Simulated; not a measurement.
# Sr2H2I2, RPBE: a self-consistent calculation at fixed positions

Program: an electronic-structure code (development build), plane waves with its own PAW datasets. The cell is a crystal's, with a point defect. It was generated, and needn't be a real material.

## Input

Lengths are in Å, energies in eV and positions fractional. Keys for the starting density, mixing and convergence are left out.

```yaml
crystal:
  lattice:
    - [4.440362, 0.033892, 0.029285]
    - [0.033892, 4.436667, 0.034466]
    - [0.056614, 0.06663, 8.550455]
  atoms:
    - { symbol: Sr, position: [0.995822, 0.508651, 0.192011] }
    - { symbol: H, position: [0.548773, 0.922072, 0.787094] }
    - { symbol: H, position: [0.040609, 0.055665, 0.983841] }
    - { symbol: Sr, position: [0.46059, 0.551254, 0.026152] }
    - { symbol: I, position: [0.016885, 0.506678, 0.672757] }
    - { symbol: I, position: [0.556257, 0.954744, 0.349101] }
kpoints:
  mp_grid: { grid: [4, 4, 2], shift: [0.5, 0.5, 0.0] }
magnetization:
  spin_polarized: false
scf:
  occupations: { method: fermi_dirac }
  lower_state_search: "off"
hamiltonian:
  pseudopotentials: { kind: paw }
  xc: rpbe
basis:
  ecutwfc: 420
```

## Result

- Free energy: -22175.9107 eV per cell, -3695.9851 eV per atom (its zero depends on the PAW datasets)
- Energy extrapolated to zero smearing: -22175.8451 eV per cell
- Valence electrons: 56
- k-points at the start of the run: 16
- Spin: not polarised

Electrons near each atom are the smooth valence density's integral over a sphere (radii in Å: Sr 1.40, H 0.66, I 1.40). The spheres may overlap, only waves up to 11 Å⁻¹ are summed, and the values aren't ionic charges.

| Atom | Electrons |
|---|---|
| Sr 1 | 8.26 |
| H 2 | 0.51 |
| H 3 | 0.55 |
| Sr 4 | 8.21 |
| I 5 | 15.02 |
| I 6 | 15.10 |

Long-wave Fourier components of the smooth valence density, as the integral over the cell of the density times exp(-iG·r), in electrons:

| h k l | d, Å | Re | Im |
|---|---|---|---|
| 0 0 1 | 8.549 | -3.62 | -7.16 |
| 1 0 0 | 4.440 | 1.04 | 1.68 |
| 0 1 0 | 4.436 | -11.6 | 6.82 |
| 0 0 2 | 4.275 | -10.2 | -4.42 |
| 0 1 1 | 3.962 | -5.22 | -13.6 |
| 1 0 1 | 3.961 | 2.36 | 11.5 |
| 1 0 -1 | 3.919 | -6.22 | -18.3 |
| 0 1 -1 | 3.913 | -10.4 | 12.6 |
| 1 1 0 | 3.162 | -21.1 | 1.49 |
| 1 -1 0 | 3.115 | -19.2 | 9.74 |
| 0 1 2 | 3.102 | 0.13 | 22.7 |
| 1 0 2 | 3.100 | -13.9 | -21.9 |
| 1 0 -2 | 3.059 | -4.31 | 17.2 |
| 0 1 -2 | 3.055 | 3.90 | -23.4 |

This state isn't known to be the ground state.
